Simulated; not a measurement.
# In2Te3FK2, PBEsol with spin-orbit coupling: a self-consistent calculation at fixed positions

Program: an electronic-structure code (development build), plane waves with its own PAW datasets. The cell is a crystal's, with a point defect. It was generated, and needn't be a real material.

## Input

Lengths are in Å, energies in eV and positions fractional. Keys for the starting density, mixing and convergence are left out.

```yaml
crystal:
  lattice:
    - [-4.073829, 4.207821, 3.683749]
    - [4.107381, -4.045998, 3.535863]
    - [4.225909, 4.198078, -3.497181]
  atoms:
    - { symbol: In, position: [0.760127, 0.254278, 0.497393] }
    - { symbol: In, position: [0.237004, 0.741654, 0.500501] }
    - { symbol: Te, position: [0.694345, 0.181199, 0.880216] }
    - { symbol: Te, position: [0.225206, 0.344846, 0.516863] }
    - { symbol: F, position: [0.37797, 0.861158, 0.18262] }
    - { symbol: Te, position: [0.865727, 0.718443, 0.503215] }
    - { symbol: K, position: [0.222796, 0.213873, 0.972181] }
    - { symbol: K, position: [0.743418, 0.723552, 0.986422] }
kpoints:
  mp_grid: { grid: [3, 4, 3], shift: [0.0, 0.0, 0.5] }
magnetization:
  noncollinear: true
  spin_orbit: true
scf:
  occupations: { method: gaussian, width: 0.2038 }
hamiltonian:
  pseudopotentials: { kind: paw_fr }
  xc: pbesol
basis:
  ecutwfc: 420
```

## Result

- Free energy: -35602.8993 eV per cell, -4450.3624 eV per atom (its zero depends on the PAW datasets)
- Energy extrapolated to zero smearing: -35602.8657 eV per cell
- Valence electrons: 99
- k-points at the start of the run: 19
- Spin: spinor wavefunctions, with every site's spin moment under 0.01 μB

Electrons near each atom are the smooth valence density's integral over a sphere (radii in Å: In 1.40, Te 1.40, F 0.96, K 1.40). The spheres may overlap, only waves up to 11 Å⁻¹ are summed, and the values aren't ionic charges.

| Atom | Electrons |
|---|---|
| In 1 | 11.34 |
| In 2 | 11.50 |
| Te 3 | 14.11 |
| Te 4 | 14.16 |
| F 5 | 6.57 |
| Te 6 | 14.24 |
| K 7 | 7.84 |
| K 8 | 7.84 |

Long-wave Fourier components of the smooth valence density, as its integral over the cell times exp(-iG·r), in electrons:

| h k l | d, Å | Re | Im |
|---|---|---|---|
| 0 0 1 | 6.022 | -21.9 | 6.89 |
| 1 -1 0 | 5.809 | -9.24 | -0.96 |
| 1 0 0 | 5.596 | 4.12 | 4.96 |
| 0 1 0 | 5.475 | -0.68 | -5.02 |
| 1 0 -1 | 5.431 | -6.16 | 8.79 |
| 0 1 -1 | 5.355 | 2.94 | -7.88 |
| 1 -1 1 | 4.198 | 3.77 | 1.62 |
| 1 -1 -1 | 4.165 | 4.94 | 0.77 |
| 1 1 -1 | 3.607 | 7.76 | -13.0 |
| 1 0 1 | 3.428 | -22.4 | 9.90 |
| 0 1 1 | 3.390 | 25.2 | -7.47 |
| 2 -1 0 | 3.337 | 25.0 | -13.4 |
| 1 0 -2 | 3.315 | 26.6 | 2.02 |
| 0 1 -2 | 3.306 | -22.7 | -4.44 |

This state isn't known to be the ground state.
